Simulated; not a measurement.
# Nd4Pd4P4, a composed functional: a self-consistent calculation at fixed positions

Program: an electronic-structure code (development build), plane waves with its own PAW datasets. The cell is strained, with displaced atoms. It was generated, and needn't be a real material.

## Input

Lengths are in Å, energies in eV and positions fractional. Keys for the starting density, mixing and convergence are left out.

```yaml
crystal:
  lattice:
    - [6.532191, 3.703727, -0.077242]
    - [-2.157831, 3.669837, 0.001649]
    - [-0.071772, -0.037974, 7.8944]
  atoms:
    - { symbol: Nd, position: [0.002929, 0.003622, 0.497921] }
    - { symbol: Nd, position: [0.497339, 0.5112, 0.499404] }
    - { symbol: Nd, position: [0.995623, 0.99751, 0.998606] }
    - { symbol: Nd, position: [0.513605, 0.490481, 0.000467] }
    - { symbol: Pd, position: [0.330724, 0.004848, 0.753003] }
    - { symbol: Pd, position: [0.84171, 0.493734, 0.747307] }
    - { symbol: Pd, position: [0.169953, 0.503793, 0.248588] }
    - { symbol: Pd, position: [0.660502, 0.998424, 0.246532] }
    - { symbol: P, position: [0.172932, 0.515444, 0.746035] }
    - { symbol: P, position: [0.675889, 0.001683, 0.746796] }
    - { symbol: P, position: [0.330622, 0.002062, 0.25094] }
    - { symbol: P, position: [0.834802, 0.51546, 0.253166] }
kpoints:
  mp_grid: { grid: [3, 4, 3], shift: [0.5, 0.0, 0.0] }
magnetization:
  spin_polarized: false
scf:
  occupations: { method: fermi_dirac, width: 0.0298 }
  lower_state_search: "off"
hamiltonian:
  pseudopotentials: { kind: paw }
  xc:
    exchange: { pbe: { weight: 1.0, kappa: 1.019, mu: 0.1274 } }
    correlation: lyp
basis:
  ecutwfc: 420
```

## Result

- Free energy: -59457.9541 eV per cell, -4954.8295 eV per atom (its zero depends on the PAW datasets)
- Energy extrapolated to zero smearing: -59457.7755 eV per cell
- Valence electrons: 148
- k-points at the start of the run: 19
- Spin: not polarised

Electrons near each atom are the smooth valence density's integral over a sphere (radii in Å: Nd 1.40, Pd 1.40, P 1.39). The spheres may overlap, only waves up to 11 Å⁻¹ are summed, and the values aren't ionic charges.

| Atom | Electrons |
|---|---|
| Nd 1 | 11.49 |
| Nd 2 | 11.48 |
| Nd 3 | 11.48 |
| Nd 4 | 11.48 |
| Pd 5 | 17.44 |
| Pd 6 | 17.46 |
| Pd 7 | 17.45 |
| Pd 8 | 17.44 |
| P 9 | 4.67 |
| P 10 | 4.61 |
| P 11 | 4.66 |
| P 12 | 4.61 |

Long-wave Fourier components of the smooth valence density, as its integral over the cell times exp(-iG·r), in electrons:

| h k l | d, Å | Re | Im |
|---|---|---|---|
| 0 0 1 | 7.893 | 0.23 | -0.14 |
| 1 0 0 | 7.507 | 0.34 | -0.18 |
| 1 0 -1 | 5.496 | -0.41 | -0.47 |
| 1 0 1 | 5.385 | -0.41 | 2.97 |
| 0 1 0 | 4.257 | 0.08 | 0.05 |
| 0 0 2 | 3.947 | -31.9 | -0.51 |
| 2 0 0 | 3.753 | 1.50 | -0.51 |
| 0 1 1 | 3.747 | 2.11 | -0.73 |
| 0 1 -1 | 3.746 | -0.69 | -0.81 |
| 1 -1 0 | 3.728 | 0.01 | -0.38 |
| 1 1 0 | 3.678 | 0.48 | -0.11 |
| 1 0 -2 | 3.523 | -1.18 | 1.41 |
| 1 0 2 | 3.464 | 0.82 | 1.54 |
| 2 0 -1 | 3.417 | 36.9 | -1.14 |

This state isn't known to be the ground state.
